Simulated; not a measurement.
# HgAg8I4P2, a composed functional: a self-consistent calculation at fixed positions

Program: an electronic-structure code (development build), plane waves with its own PAW datasets. The cell is a stack of two films. It was generated, and needn't be a real material.

## Input

Lengths are in Å, energies in eV and positions fractional. Keys for the starting density, mixing and convergence are left out.

```yaml
crystal:
  lattice:
    - [6.525533, 0.007145, -0.003289]
    - [-0.006576, -5.96601, 0.006828]
    - [-0.005212, -0.011754, 10.299138]
  atoms:
    - { symbol: Hg, position: [0.782424, 0.355744, 0.36707] }
    - { symbol: Ag, position: [0.290664, 0.40643, 0.085242] }
    - { symbol: Ag, position: [0.746343, 0.916591, 0.092791] }
    - { symbol: I, position: [0.052571, 0.683259, 0.529606] }
    - { symbol: I, position: [0.498149, 0.663599, 0.258523] }
    - { symbol: I, position: [0.498325, 0.127522, 0.525525] }
    - { symbol: I, position: [0.019895, 0.125584, 0.245123] }
    - { symbol: Ag, position: [0.249501, 0.7143, 0.773324] }
    - { symbol: Ag, position: [0.254954, 0.195598, 0.796774] }
    - { symbol: Ag, position: [0.674389, 0.159642, 0.845034] }
    - { symbol: Ag, position: [0.630008, 0.713516, 0.863657] }
    - { symbol: Ag, position: [0.958534, 0.967833, 0.694712] }
    - { symbol: Ag, position: [0.985987, 0.474083, 0.93659] }
    - { symbol: P, position: [0.969706, 0.900978, 0.941559] }
    - { symbol: P, position: [0.930272, 0.465257, 0.671874] }
kpoints:
  mp_grid: { grid: [3, 3, 2], shift: [0.5, 0.0, 0.5] }
magnetization:
  spin_polarized: false
scf:
  occupations: { method: fermi_dirac }
  lower_state_search: "off"
hamiltonian:
  pseudopotentials: { kind: paw }
  xc: { exchange: slater, correlation: pbe }
basis:
  ecutwfc: 420
```

## Result

- Free energy: -103261.1255 eV per cell, -6884.0750 eV per atom (its zero depends on the PAW datasets)
- Energy extrapolated to zero smearing: -103261.0353 eV per cell
- Valence electrons: 250
- k-points at the start of the run: 9
- Spin: not polarised

Electrons near each atom are the smooth valence density's integral over a sphere (radii in Å: Hg 1.40, Ag 1.40, I 1.40, P 1.39). The spheres may overlap, only waves up to 11 Å⁻¹ are summed, and the values aren't ionic charges.

| Atom | Electrons |
|---|---|
| Hg 1 | 18.70 |
| Ag 2 | 17.95 |
| Ag 3 | 18.29 |
| I 4 | 15.40 |
| I 5 | 15.05 |
| I 6 | 14.97 |
| I 7 | 15.18 |
| Ag 8 | 18.12 |
| Ag 9 | 17.98 |
| Ag 10 | 18.01 |
| Ag 11 | 18.03 |
| Ag 12 | 18.30 |
| Ag 13 | 18.10 |
| P 14 | 4.70 |
| P 15 | 4.68 |

Long-wave Fourier components of the smooth valence density, as its integral over the cell times exp(-iG·r), in electrons:

| h k l | d, Å | Re | Im |
|---|---|---|---|
| 0 0 1 | 10.299 | 29.0 | 34.3 |
| 1 0 0 | 6.526 | 18.9 | 12.8 |
| 0 1 0 | 5.966 | 3.18 | -4.98 |
| 1 0 -1 | 5.515 | -21.4 | -8.26 |
| 1 0 1 | 5.510 | 12.7 | 12.6 |
| 0 1 1 | 5.168 | -21.2 | 21.3 |
| 0 1 -1 | 5.157 | 3.55 | -13.9 |
| 0 0 2 | 5.150 | -26.8 | 24.4 |
| 1 -1 0 | 4.408 | 1.09 | 24.2 |
| 1 1 0 | 4.398 | -0.40 | 19.2 |
| 1 -1 -1 | 4.056 | 4.57 | 61.4 |
| 1 -1 1 | 4.049 | 51.8 | 30.5 |
| 1 1 1 | 4.046 | -48.5 | -4.50 |
| 1 0 -2 | 4.044 | 24.7 | 24.7 |

This state isn't known to be the ground state.
